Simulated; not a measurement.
# Y8Sb8Ni8, PBE: a self-consistent calculation at fixed positions

Program: an electronic-structure code (development build), plane waves with its own PAW datasets. The cell is strained, with displaced atoms. It was generated, and needn't be a real material.

## Input

Lengths are in Å, energies in eV and positions fractional. Keys for the starting density, mixing and convergence are left out.

```yaml
crystal:
  lattice:
    - [-6.349929, -6.521881, 0.062688]
    - [3.203935, -0.123002, 9.466554]
    - [-6.154916, -0.257701, 6.226718]
  atoms:
    - { symbol: "Y", position: [0.505694, 0.255547, 0.10853] }
    - { symbol: "Y", position: [0.052782, 0.285615, 0.574793] }
    - { symbol: "Y", position: [0.479965, 0.238038, 0.616555] }
    - { symbol: "Y", position: [0.446173, 0.711881, 0.434932] }
    - { symbol: "Y", position: [0.977934, 0.254026, 0.140339] }
    - { symbol: "Y", position: [0.007272, 0.750331, 0.855184] }
    - { symbol: "Y", position: [0.487825, 0.748125, 0.904935] }
    - { symbol: "Y", position: [0.031471, 0.780161, 0.35332] }
    - { symbol: Sb, position: [0.985082, 0.996794, 0.009285] }
    - { symbol: Sb, position: [0.492196, 0.999918, 0.486526] }
    - { symbol: Sb, position: [0.954953, 0.966321, 0.531144] }
    - { symbol: Sb, position: [0.973811, 0.4835, 0.289504] }
    - { symbol: Sb, position: [0.468167, 0.982216, 0.031866] }
    - { symbol: Sb, position: [0.523393, 0.505089, 0.730755] }
    - { symbol: Sb, position: [0.015332, 0.518394, 0.718506] }
    - { symbol: Sb, position: [0.501687, 0.500024, 0.243802] }
    - { symbol: Ni, position: [0.754384, 0.121179, 0.055484] }
    - { symbol: Ni, position: [0.265972, 0.121549, 0.555014] }
    - { symbol: Ni, position: [0.76538, 0.122118, 0.557323] }
    - { symbol: Ni, position: [0.787656, 0.664224, 0.272795] }
    - { symbol: Ni, position: [0.256499, 0.140842, 0.039269] }
    - { symbol: Ni, position: [0.215236, 0.605808, 0.834975] }
    - { symbol: Ni, position: [0.75674, 0.621967, 0.7991] }
    - { symbol: Ni, position: [0.243859, 0.621034, 0.322329] }
kpoints:
  mp_grid: { grid: [3, 3, 3], shift: [0.0, 0.0, 0.0] }
magnetization:
  spin_polarized: false
scf:
  occupations: { method: fermi_dirac }
  lower_state_search: "off"
hamiltonian:
  pseudopotentials: { kind: paw }
  xc: pbe
basis:
  ecutwfc: 420
```

## Result

- Free energy: -129400.1088 eV per cell, -5391.6712 eV per atom (its zero depends on the PAW datasets)
- Energy extrapolated to zero smearing: -129400.0630 eV per cell
- Valence electrons: 352
- k-points at the start of the run: 14
- Spin: not polarised

Electrons near each atom are the smooth valence density's integral over a sphere (radii in Å: Y 1.40, Sb 1.40, Ni 1.38). The spheres may overlap, only waves up to 11 Å⁻¹ are summed, and the values aren't ionic charges.

| Atom | Electrons |
|---|---|
| Y 1 | 9.04 |
| Y 2 | 9.09 |
| Y 3 | 9.07 |
| Y 4 | 9.14 |
| Y 5 | 9.09 |
| Y 6 | 9.10 |
| Y 7 | 9.06 |
| Y 8 | 9.19 |
| Sb 9 | 13.29 |
| Sb 10 | 13.32 |
| Sb 11 | 13.35 |
| Sb 12 | 13.28 |
| Sb 13 | 13.32 |
| Sb 14 | 13.26 |
| Sb 15 | 13.44 |
| Sb 16 | 13.33 |
| Ni 17 | 17.70 |
| Ni 18 | 17.89 |
| Ni 19 | 17.80 |
| Ni 20 | 17.79 |
| Ni 21 | 17.77 |
| Ni 22 | 17.87 |
| Ni 23 | 17.94 |
| Ni 24 | 18.14 |

Long-wave Fourier components of the smooth valence density, as the integral over the cell of the density times exp(-iG·r), in electrons:

| h k l | d, Å | Re | Im |
|---|---|---|---|
| 1 0 1 | 7.588 | -1.98 | 4.50 |
| 0 1 1 | 7.431 | 1.83 | -4.22 |
| 1 -1 0 | 7.325 | -2.84 | -3.65 |
| 0 1 0 | 7.313 | -1.73 | 5.19 |
| 1 0 0 | 6.382 | 8.19 | -3.87 |
| 1 1 1 | 5.940 | 1.64 | -8.78 |
| 0 0 1 | 5.612 | -4.82 | -2.32 |
| 0 2 1 | 4.887 | 2.85 | 4.59 |
| 1 -1 1 | 4.779 | 9.56 | 1.26 |
| 1 -2 0 | 4.467 | 0.42 | -2.87 |
| 2 0 1 | 4.382 | 10.9 | -9.50 |
| 1 1 2 | 4.372 | -0.88 | -1.97 |
| 2 -1 1 | 4.307 | -0.12 | -8.63 |
| 1 -2 -1 | 4.221 | 5.26 | 0.15 |

This state isn't known to be the ground state. Spin polarisation was switched off, and a magnetic state may lie much lower.
